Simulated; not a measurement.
# Mn2TbSi2, a composed functional: a self-consistent calculation at fixed positions

Program: an electronic-structure code (development build), plane waves with its own PAW datasets. The cell is a known structure type with other elements put in, at an estimated volume. It was generated, and needn't be a real material.

## Input

Lengths are in Å, energies in eV and positions fractional. Keys for the starting density, mixing and convergence are left out.

```yaml
crystal:
  lattice:
    - [0.0, 4.07268255, 0.0]
    - [4.07268255, 0.0, 0.0]
    - [2.03634128, 2.03634128, -5.01897268]
  atoms:
    - { symbol: Mn, position: [0.75, 0.25, 0.5] }
    - { symbol: Mn, position: [0.25, 0.75, 0.5] }
    - { symbol: Tb, position: [0.0, 0.0, 0.0] }
    - { symbol: Si, position: [0.377, 0.377, 0.246] }
    - { symbol: Si, position: [0.623, 0.623, 0.754] }
kpoints:
  mp_grid: { grid: [5, 5, 4], shift: [0.5, 0.5, 0.5] }
magnetization:
  spin_polarized: false
scf:
  occupations: { method: fermi_dirac }
  lower_state_search: "off"
hamiltonian:
  pseudopotentials: { kind: paw }
  xc:
    exchange: { pbe: { weight: 1.0, kappa: 0.601, mu: 0.1488 } }
    correlation: lyp
basis:
  ecutwfc: 420
```

## Result

- Free energy: -18834.8092 eV per cell, -3766.9618 eV per atom (its zero depends on the PAW datasets)
- Energy extrapolated to zero smearing: -18834.3070 eV per cell
- Valence electrons: 57
- k-points at the start of the run: 30
- Spin: not polarised

Electrons near each atom are the smooth valence density's integral over a sphere (radii in Å: Mn 1.40, Tb 1.40, Si 1.40). The spheres may overlap, only waves up to 11 Å⁻¹ are summed, and the values aren't ionic charges.

| Atom | Electrons |
|---|---|
| Mn 1 | 14.73 |
| Mn 2 | 14.73 |
| Tb 3 | 16.88 |
| Si 4 | 3.71 |
| Si 5 | 3.71 |

Long-wave Fourier components of the smooth valence density, as its integral over the cell times exp(-iG·r), in electrons:

| h k l | d, Å | Re | Im |
|---|---|---|---|
| 0 0 1 | 5.019 | -10.5 | 0.00 |
| 0 1 0 | 3.774 | 10.9 | 0.00 |
| 0 1 1 | 3.774 | 10.9 | 0.00 |
| 1 0 0 | 3.774 | 10.9 | 0.00 |
| 1 0 1 | 3.774 | 10.9 | 0.00 |
| 1 1 1 | 2.880 | -7.09 | 0.00 |
| 1 -1 0 | 2.880 | -7.09 | 0.00 |
| 0 1 2 | 2.585 | 11.2 | 0.00 |
| 0 1 -1 | 2.585 | 11.2 | 0.00 |
| 1 0 2 | 2.585 | 11.2 | 0.00 |
| 1 0 -1 | 2.585 | 11.2 | 0.00 |
| 0 0 2 | 2.510 | 27.0 | 0.00 |
| 1 1 0 | 2.498 | 28.2 | 0.00 |
| 1 1 2 | 2.498 | 28.2 | 0.00 |

This state isn't known to be the ground state.
